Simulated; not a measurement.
# Zn3Pt3, PBE: a self-consistent calculation at fixed positions

Program: an electronic-structure code (development build), plane waves with its own PAW datasets. The cell is a known structure type with other elements put in, at an estimated volume. It was generated, and needn't be a real material.

## Input

Lengths are in Å, energies in eV and positions fractional. Keys for the starting density, mixing and convergence are left out.

```yaml
crystal:
  lattice:
    - [2.475257, 4.287269, 0.0]
    - [-2.475257, 4.287269, 0.0]
    - [0.0, 0.0, 4.097313]
  atoms:
    - { symbol: Zn, position: [0.5, 0.5, 0.0] }
    - { symbol: Zn, position: [0.5, 0.0, 0.0] }
    - { symbol: Zn, position: [0.0, 0.5, 0.0] }
    - { symbol: Pt, position: [0.0, 0.0, 0.0] }
    - { symbol: Pt, position: [0.3333, 0.3334, 0.5] }
    - { symbol: Pt, position: [0.6666, 0.6667, 0.5] }
kpoints:
  mp_grid: { grid: [4, 4, 5], shift: [0.0, 0.0, 0.5] }
magnetization:
  spin_polarized: false
scf:
  occupations: { method: fermi_dirac, width: 0.0321 }
  lower_state_search: "off"
hamiltonian:
  pseudopotentials: { kind: paw }
  xc: pbe
basis:
  ecutwfc: 420
```

## Result

- Free energy: -47525.6131 eV per cell, -7920.9355 eV per atom (its zero depends on the PAW datasets)
- Energy extrapolated to zero smearing: -47525.6086 eV per cell
- Valence electrons: 90
- k-points at the start of the run: 21
- Spin: not polarised

Electrons near each atom are the smooth valence density's integral over a sphere (radii in Å: Zn 1.40, Pt 1.40). The spheres may overlap, only waves up to 11 Å⁻¹ are summed, and the values aren't ionic charges.

| Atom | Electrons |
|---|---|
| Zn 1 | 12.21 |
| Zn 2 | 12.20 |
| Zn 3 | 12.20 |
| Pt 4 | 17.15 |
| Pt 5 | 17.23 |
| Pt 6 | 17.23 |

Long-wave Fourier components of the smooth valence density, as its integral over the cell times exp(-iG·r), in electrons:

| h k l | d, Å | Re | Im |
|---|---|---|---|
| 0 1 0 | 4.287 | -9.79 | 0.00 |
| 1 0 0 | 4.287 | -9.79 | 0.00 |
| 1 1 0 | 4.287 | -9.78 | 0.00 |
| 0 0 1 | 4.097 | 15.4 | 0.00 |
| 0 1 1 | 2.962 | 13.1 | 0.00 |
| 0 1 -1 | 2.962 | 13.1 | 0.00 |
| 1 0 1 | 2.962 | 13.1 | 0.00 |
| 1 0 -1 | 2.962 | 13.1 | 0.00 |
| 1 1 1 | 2.962 | 13.1 | 0.00 |
| 1 1 -1 | 2.962 | 13.1 | 0.00 |
| 1 -1 0 | 2.475 | 18.9 | 0.01 |
| 1 2 0 | 2.475 | 18.9 | -0.01 |
| 2 1 0 | 2.475 | 18.9 | 0.01 |
| 0 2 0 | 2.144 | 20.2 | 0.00 |

This state isn't known to be the ground state.
